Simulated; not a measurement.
# Mo2Te4, r2SCAN: a self-consistent calculation at fixed positions

Program: an electronic-structure code (development build), plane waves with its own PAW datasets. The cell matches entry 2310465 of the Crystallography Open Database, at 1.046 times its volume per atom.

## Input

Lengths are in Å, energies in eV and positions fractional. Keys for the starting density, mixing and convergence are left out.

```yaml
crystal:
  lattice:
    - [3.57173368, 0.0, 0.0]
    - [-1.78586684, 3.09320866, 0.0]
    - [0.0, 0.0, 14.17325636]
  atoms:
    - { symbol: Mo, position: [0.3333, 0.6667, 0.25] }
    - { symbol: Mo, position: [0.6666, 0.3333, 0.75] }
    - { symbol: Te, position: [0.3333, 0.6667, 0.625] }
    - { symbol: Te, position: [0.6666, 0.3333, 0.125] }
    - { symbol: Te, position: [0.3333, 0.6667, 0.875] }
    - { symbol: Te, position: [0.6667, 0.3334, 0.375] }
kpoints:
  mp_grid: { grid: [6, 6, 2], shift: [0.0, 0.0, 0.5] }
magnetization:
  spin_polarized: false
scf:
  occupations: { method: fermi_dirac }
  lower_state_search: "off"
hamiltonian:
  pseudopotentials: { kind: paw }
  xc: r2scan
basis:
  ecutwfc: 500
```

## Result

- Free energy: -37916.2816 eV per cell, -6319.3803 eV per atom (its zero depends on the PAW datasets)
- Energy extrapolated to zero smearing: -37916.2801 eV per cell
- Valence electrons: 92
- k-points at the start of the run: 36
- Spin: not polarised

Electrons near each atom are the smooth valence density's integral over a sphere (radii in Å: Mo 1.40, Te 1.40). The spheres may overlap, only waves up to 11 Å⁻¹ are summed, and the values aren't ionic charges.

| Atom | Electrons |
|---|---|
| Mo 1 | 12.66 |
| Mo 2 | 12.66 |
| Te 3 | 14.22 |
| Te 4 | 14.22 |
| Te 5 | 14.22 |
| Te 6 | 14.22 |

Long-wave Fourier components of the smooth valence density, as its integral over the cell times exp(-iG·r), in electrons:

| h k l | d, Å | Re | Im |
|---|---|---|---|
| 0 0 2 | 7.087 | -24.8 | 0.00 |
| 0 0 4 | 3.543 | -24.7 | 0.00 |
| 1 0 0 | 3.093 | -27.3 | -0.01 |
| 1 -1 0 | 3.093 | -27.3 | -0.01 |
| 0 1 0 | 3.093 | -27.3 | 0.00 |
| 1 0 1 | 3.022 | 9.69 | 0.00 |
| 1 0 -1 | 3.022 | -9.70 | 0.00 |
| 1 -1 1 | 3.022 | -9.69 | 0.00 |
| 1 -1 -1 | 3.022 | 9.69 | 0.00 |
| 0 1 1 | 3.022 | -9.69 | 0.00 |
| 0 1 -1 | 3.022 | 9.70 | -0.01 |
| 1 0 2 | 2.835 | 7.16 | 0.01 |
| 1 0 -2 | 2.835 | 7.16 | 0.00 |
| 1 -1 2 | 2.835 | 7.16 | 0.00 |

This state isn't known to be the ground state.
